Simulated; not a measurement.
# Cs2Se6Y2Zn2S, PBEsol: a self-consistent calculation at fixed positions

Program: an electronic-structure code (development build), plane waves with its own PAW datasets. The cell is a crystal's, with a point defect. It was generated, and needn't be a real material.

## Input

Lengths are in Å, energies in eV and positions fractional. Keys for the starting density, mixing and convergence are left out.

```yaml
crystal:
  lattice:
    - [4.297043, -0.035391, 0.084899]
    - [2.216103, -8.15082, 0.030843]
    - [-0.22406, -0.016041, -11.261736]
  atoms:
    - { symbol: Cs, position: [0.736477, 0.518609, 0.747568] }
    - { symbol: Cs, position: [0.257412, 0.481688, 0.249794] }
    - { symbol: Se, position: [0.371635, 0.242541, 0.938999] }
    - { symbol: Se, position: [0.620359, 0.762795, 0.443443] }
    - { symbol: Se, position: [0.626042, 0.757056, 0.057747] }
    - { symbol: Se, position: [0.378096, 0.239712, 0.550332] }
    - { symbol: "Y", position: [0.000775, 0.997429, 0.999988] }
    - { symbol: "Y", position: [0.003457, 0.998642, 0.498458] }
    - { symbol: Se, position: [0.047652, 0.895764, 0.753687] }
    - { symbol: Se, position: [0.946021, 0.106463, 0.249687] }
    - { symbol: Zn, position: [0.452301, 0.073295, 0.749952] }
    - { symbol: Zn, position: [0.541673, 0.920091, 0.24846] }
    - { symbol: S, position: [0.690964, 0.329076, 0.020533] }
kpoints:
  mp_grid: { grid: [4, 3, 2], shift: [0.0, 0.5, 0.5] }
magnetization:
  spin_polarized: false
scf:
  occupations: { method: fermi_dirac }
  lower_state_search: "off"
hamiltonian:
  pseudopotentials: { kind: paw }
  xc: pbesol
basis:
  ecutwfc: 420
```

## Result

- Free energy: -58768.0499 eV per cell, -4520.6192 eV per atom (its zero depends on the PAW datasets)
- Energy extrapolated to zero smearing: -58768.0486 eV per cell
- Valence electrons: 166
- k-points at the start of the run: 12
- Spin: not polarised

Electrons near each atom are the smooth valence density's integral over a sphere (radii in Å: Cs 1.40, Se 1.40, Y 1.40, Zn 1.40, S 1.32). The spheres may overlap, only waves up to 11 Å⁻¹ are summed, and the values aren't ionic charges.

| Atom | Electrons |
|---|---|
| Cs 1 | 6.68 |
| Cs 2 | 6.68 |
| Se 3 | 15.56 |
| Se 4 | 15.02 |
| Se 5 | 15.01 |
| Se 6 | 14.99 |
| Y 7 | 8.77 |
| Y 8 | 8.69 |
| Se 9 | 15.07 |
| Se 10 | 15.06 |
| Zn 11 | 11.18 |
| Zn 12 | 11.17 |
| S 13 | 5.75 |

Long-wave Fourier components of the smooth valence density, as its integral over the cell times exp(-iG·r), in electrons:

| h k l | d, Å | Re | Im |
|---|---|---|---|
| 0 0 1 | 11.255 | 5.55 | -1.19 |
| 0 1 0 | 8.132 | 49.1 | -4.17 |
| 0 1 1 | 6.602 | 7.61 | -3.24 |
| 0 1 -1 | 6.581 | -13.0 | -4.16 |
| 0 0 2 | 5.628 | 2.55 | 0.33 |
| 0 1 2 | 4.635 | -12.6 | -2.48 |
| 0 1 -2 | 4.620 | -12.9 | -5.17 |
| 1 1 0 | 4.169 | -15.7 | -1.17 |
| 1 0 0 | 4.135 | -18.9 | 3.48 |
| 0 2 0 | 4.066 | -12.8 | 4.27 |
| 1 1 -1 | 3.958 | 19.1 | -0.07 |
| 1 0 -1 | 3.931 | -17.0 | 3.27 |
| 1 1 1 | 3.862 | -10.9 | -1.18 |
| 1 0 1 | 3.833 | 16.7 | 4.01 |

This state isn't known to be the ground state.
